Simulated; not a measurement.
# Se2Cu3O6I2, r2SCAN: a self-consistent calculation at fixed positions

Program: an electronic-structure code (development build), plane waves with its own PAW datasets. The cell is a known structure type with other elements put in, then strained and with its atoms displaced. It was generated, and needn't be a real material.

## Input

Lengths are in Å, energies in eV and positions fractional. Keys for the starting density, mixing and convergence are left out.

```yaml
crystal:
  lattice:
    - [-8.464041, -0.010158, 0.003393]
    - [-1.443126, -3.245661, 4.591662]
    - [-1.435349, 3.241046, 4.590839]
  atoms:
    - { symbol: Se, position: [0.751837, 0.663484, 0.68077] }
    - { symbol: Se, position: [0.244354, 0.323139, 0.344794] }
    - { symbol: Cu, position: [0.632778, 0.076425, 0.072869] }
    - { symbol: Cu, position: [0.351916, 0.899818, 0.931912] }
    - { symbol: O, position: [0.644107, 0.380548, 0.770441] }
    - { symbol: O, position: [0.381392, 0.212841, 0.619491] }
    - { symbol: O, position: [0.361097, 0.62356, 0.222965] }
    - { symbol: O, position: [0.632901, 0.776214, 0.394218] }
    - { symbol: Cu, position: [0.480055, 0.501578, 0.503674] }
    - { symbol: O, position: [0.370896, 0.150853, 0.128313] }
    - { symbol: O, position: [0.633209, 0.859881, 0.87781] }
    - { symbol: I, position: [0.862942, 0.206445, 0.231276] }
    - { symbol: I, position: [0.141387, 0.77446, 0.793791] }
kpoints:
  mp_grid: { grid: [3, 4, 4], shift: [0.5, 0.0, 0.0] }
magnetization:
  spin_polarized: false
scf:
  occupations: { method: fermi_dirac }
  lower_state_search: "off"
hamiltonian:
  pseudopotentials: { kind: paw }
  xc: r2scan
basis:
  ecutwfc: 500
```

## Result

- Free energy: -49306.8462 eV per cell, -3792.8343 eV per atom (its zero depends on the PAW datasets)
- Energy extrapolated to zero smearing: -49306.7588 eV per cell
- Valence electrons: 159
- k-points at the start of the run: 26
- Spin: not polarised

Electrons near each atom are the smooth valence density's integral over a sphere (radii in Å: Se 1.40, Cu 1.40, O 0.95, I 1.40). The spheres may overlap, only waves up to 11 Å⁻¹ are summed, and the values aren't ionic charges.

| Atom | Electrons |
|---|---|
| Se 1 | 15.19 |
| Se 2 | 14.99 |
| Cu 3 | 18.65 |
| Cu 4 | 18.71 |
| O 5 | 5.59 |
| O 6 | 5.58 |
| O 7 | 5.61 |
| O 8 | 5.56 |
| Cu 9 | 18.71 |
| O 10 | 5.58 |
| O 11 | 5.61 |
| I 12 | 15.05 |
| I 13 | 15.09 |

Long-wave Fourier components of the smooth valence density, as its integral over the cell times exp(-iG·r), in electrons:

| h k l | d, Å | Re | Im |
|---|---|---|---|
| 1 0 0 | 8.075 | -43.5 | -3.00 |
| 0 1 0 | 5.298 | 5.84 | 2.09 |
| 0 0 1 | 5.297 | 7.07 | 0.78 |
| 1 1 0 | 4.834 | 3.99 | 1.50 |
| 1 0 1 | 4.824 | -0.10 | 0.15 |
| 1 1 1 | 4.631 | 6.80 | -0.52 |
| 0 1 1 | 4.591 | 6.40 | 1.59 |
| 1 0 -1 | 4.118 | 0.40 | 1.22 |
| 1 -1 0 | 4.113 | -1.86 | 3.07 |
| 2 0 0 | 4.038 | -22.8 | 3.03 |
| 2 1 1 | 3.616 | 5.05 | -1.65 |
| 1 -1 -1 | 3.559 | -97.3 | -2.26 |
| 2 1 0 | 3.522 | 7.15 | -6.65 |
| 2 0 1 | 3.514 | 7.46 | -7.38 |

This state isn't known to be the ground state.
